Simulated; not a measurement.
# LuBr2O2, PBE: a self-consistent calculation at fixed positions

Program: an electronic-structure code (development build), plane waves with its own PAW datasets. The cell is a crystal's, with a point defect. It was generated, and needn't be a real material.

## Input

Lengths are in Å, energies in eV and positions fractional. Keys for the starting density, mixing and convergence are left out.

```yaml
crystal:
  lattice:
    - [3.791113, 0.00088, -0.004781]
    - [0.00088, 3.752521, 0.020805]
    - [-0.01061, 0.046167, 8.315962]
  atoms:
    - { symbol: Lu, position: [0.76713, 0.753047, 0.380983] }
    - { symbol: Br, position: [0.291125, 0.269627, 0.160966] }
    - { symbol: Br, position: [0.721994, 0.703559, 0.840938] }
    - { symbol: O, position: [0.786353, 0.245443, 0.501461] }
    - { symbol: O, position: [0.291824, 0.741884, 0.492222] }
kpoints:
  mp_grid: { grid: [5, 5, 2], shift: [0.5, 0.0, 0.0] }
magnetization:
  spin_polarized: false
scf:
  occupations: { method: fermi_dirac }
  lower_state_search: "off"
hamiltonian:
  pseudopotentials: { kind: paw }
  xc: pbe
basis:
  ecutwfc: 420
```

## Result

- Free energy: -21433.2193 eV per cell, -4286.6439 eV per atom (its zero depends on the PAW datasets)
- Energy extrapolated to zero smearing: -21433.0648 eV per cell
- Valence electrons: 51
- k-points at the start of the run: 26
- Spin: not polarised

Electrons near each atom are the smooth valence density's integral over a sphere (radii in Å: Lu 1.40, Br 1.40, O 0.95). The spheres may overlap, only waves up to 11 Å⁻¹ are summed, and the values aren't ionic charges.

| Atom | Electrons |
|---|---|
| Lu 1 | 23.21 |
| Br 2 | 5.99 |
| Br 3 | 5.68 |
| O 4 | 5.47 |
| O 5 | 5.49 |

Long-wave Fourier components of the smooth valence density, as its integral over the cell times exp(-iG·r), in electrons:

| h k l | d, Å | Re | Im |
|---|---|---|---|
| 0 0 1 | 8.316 | -22.1 | -16.1 |
| 0 0 2 | 4.158 | 8.14 | 20.3 |
| 1 0 0 | 3.791 | 0.17 | 19.1 |
| 0 1 0 | 3.752 | -1.34 | 18.9 |
| 1 0 -1 | 3.453 | -8.52 | -12.5 |
| 1 0 1 | 3.446 | 4.34 | -14.5 |
| 0 1 1 | 3.435 | 6.14 | -14.2 |
| 0 1 -1 | 3.406 | -7.98 | -12.8 |
| 1 0 -2 | 2.805 | 20.7 | -0.40 |
| 0 1 2 | 2.801 | -20.9 | 1.37 |
| 1 0 2 | 2.798 | -19.7 | 3.27 |
| 0 0 3 | 2.772 | -2.62 | -13.3 |
| 0 1 -2 | 2.770 | 21.4 | 1.47 |
| 1 1 0 | 2.668 | -11.8 | 0.19 |

This state isn't known to be the ground state.
